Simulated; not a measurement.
# Ba3V2O8, r2SCAN: a self-consistent calculation at fixed positions

Program: an electronic-structure code (development build), plane waves with its own PAW datasets. The cell matches entry 9017819 of the Crystallography Open Database, at 1.018 times its volume per atom.

## Input

Lengths are in Å, energies in eV and positions fractional. Keys for the starting density, mixing and convergence are left out.

```yaml
crystal:
  lattice:
    - [5.807954, 0.0, 0.0]
    - [-2.903977, 5.029841, 0.0]
    - [-2.903977, 1.676614, 7.155695]
  atoms:
    - { symbol: Ba, position: [0.0, 0.0, 0.0] }
    - { symbol: Ba, position: [0.79487, 0.20513, 0.3846] }
    - { symbol: Ba, position: [0.20513, 0.79487, 0.6154] }
    - { symbol: V, position: [0.40732, 0.59268, 0.22197] }
    - { symbol: V, position: [0.59268, 0.40732, 0.77803] }
    - { symbol: O, position: [0.75781, 0.72709, 0.30363] }
    - { symbol: O, position: [0.27291, 0.72709, 0.30363] }
    - { symbol: O, position: [0.27291, 0.24219, 0.30363] }
    - { symbol: O, position: [0.72709, 0.75781, 0.69637] }
    - { symbol: O, position: [0.72709, 0.27291, 0.69637] }
    - { symbol: O, position: [0.24219, 0.27291, 0.69637] }
    - { symbol: O, position: [0.32819, 0.67181, 0.98458] }
    - { symbol: O, position: [0.67181, 0.32819, 0.01542] }
kpoints:
  mp_grid: { grid: [4, 4, 3], shift: [0.0, 0.0, 0.5] }
magnetization:
  spin_polarized: false
scf:
  occupations: { method: fermi_dirac, width: 0.0131 }
  lower_state_search: "off"
hamiltonian:
  pseudopotentials: { kind: paw }
  xc: r2scan
basis:
  ecutwfc: 500
```

## Result

- Free energy: -28296.2436 eV per cell, -2176.6341 eV per atom (its zero depends on the PAW datasets)
- Energy extrapolated to zero smearing: -28296.2436 eV per cell
- Valence electrons: 104
- k-points at the start of the run: 17
- Spin: not polarised

Electrons near each atom are the smooth valence density's integral over a sphere (radii in Å: Ba 1.40, V 1.40, O 0.95). The spheres may overlap, only waves up to 11 Å⁻¹ are summed, and the values aren't ionic charges.

| Atom | Electrons |
|---|---|
| Ba 1 | 7.33 |
| Ba 2 | 7.35 |
| Ba 3 | 7.35 |
| V 4 | 14.75 |
| V 5 | 14.75 |
| O 6 | 5.73 |
| O 7 | 5.73 |
| O 8 | 5.73 |
| O 9 | 5.73 |
| O 10 | 5.73 |
| O 11 | 5.73 |
| O 12 | 5.72 |
| O 13 | 5.72 |

Long-wave Fourier components of the smooth valence density, as its integral over the cell times exp(-iG·r), in electrons:

| h k l | d, Å | Re | Im |
|---|---|---|---|
| 0 0 1 | 7.156 | 0.18 | 0.00 |
| 1 0 0 | 4.897 | -15.5 | 0.00 |
| 1 -1 -1 | 4.897 | -15.5 | 0.00 |
| 0 1 0 | 4.897 | -15.5 | 0.00 |
| 0 1 1 | 4.555 | 8.89 | 0.00 |
| 1 0 -1 | 4.555 | 8.89 | 0.00 |
| 1 -1 0 | 4.555 | 8.89 | 0.00 |
| 1 0 1 | 3.670 | -16.4 | 0.00 |
| 1 -1 -2 | 3.670 | -16.4 | 0.00 |
| 0 1 -1 | 3.670 | -16.4 | 0.00 |
| 0 0 2 | 3.578 | -25.1 | 0.00 |
| 0 1 2 | 3.265 | 18.4 | 0.00 |
| 1 0 -2 | 3.265 | 18.4 | 0.00 |
| 1 -1 1 | 3.265 | 18.4 | 0.00 |

This state isn't known to be the ground state.
